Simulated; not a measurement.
# Dy2O6Ti2, revPBE +U: a self-consistent calculation at fixed positions

Program: an electronic-structure code (development build), plane waves with its own PAW datasets. The cell is a known structure type with other elements put in, at an estimated volume. It was generated, and needn't be a real material.

## Input

Lengths are in Å, energies in eV and positions fractional. Keys for the starting density, mixing and convergence are left out.

```yaml
crystal:
  lattice:
    - [0.0, 5.380275, 0.0]
    - [5.380275, 0.0, 0.0]
    - [2.690138, 2.690138, -3.805537]
  symmetry: { detect: false, time_reversal: true }
  atoms:
    - { symbol: Dy, position: [0.75, 0.25, 0.5] }
    - { symbol: Dy, position: [0.25, 0.75, 0.5] }
    - { symbol: O, position: [0.25, 0.25, 0.5] }
    - { symbol: O, position: [0.75, 0.75, 0.5] }
    - { symbol: Ti, position: [0.0, 0.0, 0.0] }
    - { symbol: Ti, position: [0.5, 0.5, 0.0] }
    - { symbol: O, position: [0.7451, 0.2451, 0.0] }
    - { symbol: O, position: [0.2451, 0.2549, 0.0] }
    - { symbol: O, position: [0.2549, 0.7549, 0.0] }
    - { symbol: O, position: [0.7549, 0.7451, 0.0] }
kpoints:
  mp_grid: { grid: [4, 4, 5], shift: [0.5, 0.5, 0.5] }
magnetization:
  spin_polarized: false
scf:
  occupations: { method: methfessel_paxton, width: 0.2361 }
hamiltonian:
  pseudopotentials: { kind: paw }
  xc: revpbe
  hubbard:
    projectors: all-electron-ortho-atomic
    sites: [{ species: Dy, l: f, u_eff: 3.94 }]
basis:
  ecutwfc: 420
```

## Result

- Free energy: -29649.5911 eV per cell, -2964.9591 eV per atom (its zero depends on the PAW datasets)
- Energy extrapolated to zero smearing: -29649.5898 eV per cell
- Valence electrons: 100
- k-points at the start of the run: 40
- Spin: not polarised

Electrons near each atom are the smooth valence density's integral over a sphere (radii in Å: Dy 1.40, O 0.95, Ti 1.40). The spheres may overlap, only waves up to 11 Å⁻¹ are summed, and the values aren't ionic charges.

| Atom | Electrons |
|---|---|
| Dy 1 | 17.89 |
| Dy 2 | 17.89 |
| O 3 | 5.81 |
| O 4 | 5.81 |
| Ti 5 | 12.65 |
| Ti 6 | 12.65 |
| O 7 | 5.81 |
| O 8 | 5.81 |
| O 9 | 5.81 |
| O 10 | 5.81 |

Eigenvalues of the Hubbard occupation matrices (for one spin):

- Dy 1 4f: 0.01 0.01 0.93 0.98 0.99 0.99 1.00
- Dy 2 4f: 0.01 0.01 0.93 0.98 0.99 0.99 1.00

Long-wave Fourier components of the smooth valence density, as the integral over the cell of the density times exp(-iG·r), in electrons:

| h k l | d, Å | Re | Im |
|---|---|---|---|
| 0 0 1 | 3.805 | -2.31 | 0.00 |
| 1 -1 0 | 3.804 | -2.33 | 0.00 |
| 1 1 1 | 3.804 | -2.32 | 0.00 |
| 1 1 2 | 2.691 | 28.3 | 0.00 |
| 1 -1 1 | 2.691 | 28.4 | 0.00 |
| 1 -1 -1 | 2.691 | 28.4 | 0.00 |
| 1 1 0 | 2.691 | 28.3 | 0.00 |
| 0 2 1 | 2.690 | 28.4 | 0.00 |
| 2 0 1 | 2.690 | 28.4 | 0.00 |
| 1 2 2 | 2.294 | 0.90 | 0.00 |
| 2 1 2 | 2.294 | -0.90 | 0.00 |
| 1 -2 -1 | 2.294 | -0.90 | 0.01 |
| 2 -1 1 | 2.294 | 0.90 | 0.01 |
| 1 -2 0 | 2.294 | -0.90 | -0.01 |

This state isn't known to be the ground state. Spin polarisation was switched off, and a magnetic state may lie much lower.
